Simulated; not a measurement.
# Pb2CoTeO6, r2SCAN: a self-consistent calculation at fixed positions

Program: an electronic-structure code (development build), plane waves with its own PAW datasets. The cell is a slab in vacuum. It was generated, and needn't be a real material.

## Input

Lengths are in Å, energies in eV and positions fractional. Keys for the starting density, mixing and convergence are left out.

```yaml
crystal:
  lattice:
    - [5.73355, 0.0, 0.0]
    - [0.013255, -5.616494, 0.0]
    - [0.0, 0.0, 11.687033]
  atoms:
    - { symbol: Pb, position: [0.371149, 0.115786, 0.088519] }
    - { symbol: Pb, position: [0.877814, 0.598068, 0.091793] }
    - { symbol: Co, position: [0.383589, 0.60025, 0.263456] }
    - { symbol: Te, position: [0.869293, 0.093664, 0.26125] }
    - { symbol: O, position: [0.63016, 0.864265, 0.259728] }
    - { symbol: O, position: [0.373085, 0.637758, 0.072387] }
    - { symbol: O, position: [0.11206, 0.343181, 0.268349] }
    - { symbol: O, position: [0.883138, 0.120615, 0.102325] }
    - { symbol: O, position: [0.636506, 0.371185, 0.256964] }
    - { symbol: O, position: [0.105307, 0.864966, 0.263126] }
kpoints:
  mp_grid: { grid: [3, 3, 1], shift: [0.5, 0.5, 0.0] }
magnetization:
  spin_polarized: true
scf:
  occupations: { method: fermi_dirac, width: 0.0217 }
hamiltonian:
  pseudopotentials: { kind: paw }
  xc: r2scan
basis:
  ecutwfc: 500
```

## Result

- Free energy: -39371.3200 eV per cell, -3937.1320 eV per atom (its zero depends on the PAW datasets)
- Energy extrapolated to zero smearing: -39371.3200 eV per cell
- Valence electrons: 97
- k-points at the start of the run: 5
- Spin: collinear
- Total spin moment of the cell: about 3.0 μB

Electrons near each atom are the smooth valence density's integral over a sphere (radii in Å: Pb 1.40, Co 1.39, Te 1.40, O 0.95). The spheres may overlap, only waves up to 11 Å⁻¹ are summed, and the values aren't ionic charges. The spin moments are the program's own, from other spheres that don't overlap.

| Atom | Electrons | Spin moment, μB |
|---|---|---|
| Pb 1 | 11.66 | 0.00 |
| Pb 2 | 11.68 | 0.00 |
| Co 3 | 16.16 | 2.59 |
| Te 4 | 15.09 | -0.02 |
| O 5 | 5.73 | -0.02 |
| O 6 | 5.46 | 0.19 |
| O 7 | 5.65 | 0.00 |
| O 8 | 5.74 | 0.01 |
| O 9 | 5.65 | 0.13 |
| O 10 | 5.73 | 0.02 |

Long-wave Fourier components of the smooth valence density, as its integral over the cell times exp(-iG·r), in electrons:

| h k l | d, Å | Re | Im |
|---|---|---|---|
| 0 0 1 | 11.687 | 28.1 | -75.8 |
| 0 0 2 | 5.843 | -35.7 | -22.7 |
| 1 0 0 | 5.734 | -0.62 | 0.03 |
| 0 1 0 | 5.617 | -1.40 | 0.91 |
| 1 0 1 | 5.147 | 0.77 | -0.36 |
| 1 0 -1 | 5.147 | -1.24 | -0.75 |
| 0 1 1 | 5.062 | 0.28 | 0.69 |
| 0 1 -1 | 5.062 | -0.97 | -0.95 |
| 1 0 2 | 4.093 | 1.43 | -2.95 |
| 1 0 -2 | 4.093 | -0.87 | -0.99 |
| 0 1 2 | 4.049 | -0.87 | -1.52 |
| 0 1 -2 | 4.049 | 1.57 | 0.05 |
| 1 1 0 | 4.017 | 16.5 | 0.40 |
| 1 -1 0 | 4.008 | 3.50 | 16.3 |

This state isn't known to be the ground state.
